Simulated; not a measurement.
# Fe10P4, PBE: a self-consistent calculation at fixed positions

Program: an electronic-structure code (development build), plane waves with its own PAW datasets. The cell is a known structure type with other elements put in, at an estimated volume. It was generated, and needn't be a real material.

## Input

Lengths are in Å, energies in eV and positions fractional. Keys for the starting density, mixing and convergence are left out.

```yaml
crystal:
  lattice:
    - [0.0, 4.81512, 0.0]
    - [6.127246, -2.40756, 0.0]
    - [0.71873, 0.0, -5.302595]
  atoms:
    - { symbol: Fe, position: [0.192, 0.198, 0.564] }
    - { symbol: Fe, position: [0.994, 0.802, 0.936] }
    - { symbol: Fe, position: [0.808, 0.802, 0.436] }
    - { symbol: Fe, position: [0.006, 0.198, 0.064] }
    - { symbol: Fe, position: [0.818, 0.444, 0.7] }
    - { symbol: Fe, position: [0.374, 0.556, 0.8] }
    - { symbol: Fe, position: [0.182, 0.556, 0.3] }
    - { symbol: Fe, position: [0.626, 0.444, 0.2] }
    - { symbol: Fe, position: [0.591, 0.0, 0.75] }
    - { symbol: Fe, position: [0.409, 0.0, 0.25] }
    - { symbol: P, position: [0.4163, 0.2246, 0.9257] }
    - { symbol: P, position: [0.1917, 0.7754, 0.5743] }
    - { symbol: P, position: [0.5837, 0.7754, 0.0743] }
    - { symbol: P, position: [0.8083, 0.2246, 0.4257] }
kpoints:
  mp_grid: { grid: [4, 3, 4], shift: [0.5, 0.5, 0.0] }
magnetization:
  spin_polarized: false
scf:
  occupations: { method: fermi_dirac }
  lower_state_search: "off"
hamiltonian:
  pseudopotentials: { kind: paw }
  xc: pbe
basis:
  ecutwfc: 420
```

## Result

- Free energy: -47829.4258 eV per cell, -3416.3876 eV per atom (its zero depends on the PAW datasets)
- Energy extrapolated to zero smearing: -47828.9900 eV per cell
- Valence electrons: 180
- k-points at the start of the run: 24
- Spin: not polarised

Electrons near each atom are the smooth valence density's integral over a sphere (radii in Å: Fe 1.40, P 1.39). The spheres may overlap, only waves up to 11 Å⁻¹ are summed, and the values aren't ionic charges.

| Atom | Electrons |
|---|---|
| Fe 1 | 16.15 |
| Fe 2 | 16.15 |
| Fe 3 | 16.15 |
| Fe 4 | 16.15 |
| Fe 5 | 16.31 |
| Fe 6 | 16.31 |
| Fe 7 | 16.31 |
| Fe 8 | 16.31 |
| Fe 9 | 16.62 |
| Fe 10 | 16.62 |
| P 11 | 5.99 |
| P 12 | 5.99 |
| P 13 | 5.99 |
| P 14 | 5.99 |

Long-wave Fourier components of the smooth valence density, as its integral over the cell times exp(-iG·r), in electrons:

| h k l | d, Å | Re | Im |
|---|---|---|---|
| 0 1 0 | 6.072 | -4.43 | 0.00 |
| 1 0 0 | 4.476 | 3.00 | 0.00 |
| 1 -1 0 | 4.476 | 3.00 | 0.00 |
| 1 0 1 | 3.507 | -5.51 | 0.00 |
| 1 -1 -1 | 3.507 | 5.51 | 0.00 |
| 1 0 -1 | 3.340 | 7.60 | 0.00 |
| 1 -1 1 | 3.340 | -7.60 | 0.00 |
| 1 1 0 | 3.098 | -10.4 | 0.00 |
| 1 -2 0 | 3.098 | -10.4 | 0.00 |
| 0 2 0 | 3.036 | 14.7 | 0.00 |
| 1 1 1 | 2.804 | 19.4 | 0.00 |
| 1 -2 -1 | 2.804 | -19.4 | 0.00 |
| 0 0 2 | 2.651 | -23.0 | 0.00 |
| 1 1 -1 | 2.563 | 26.4 | 0.00 |

This state isn't known to be the ground state.
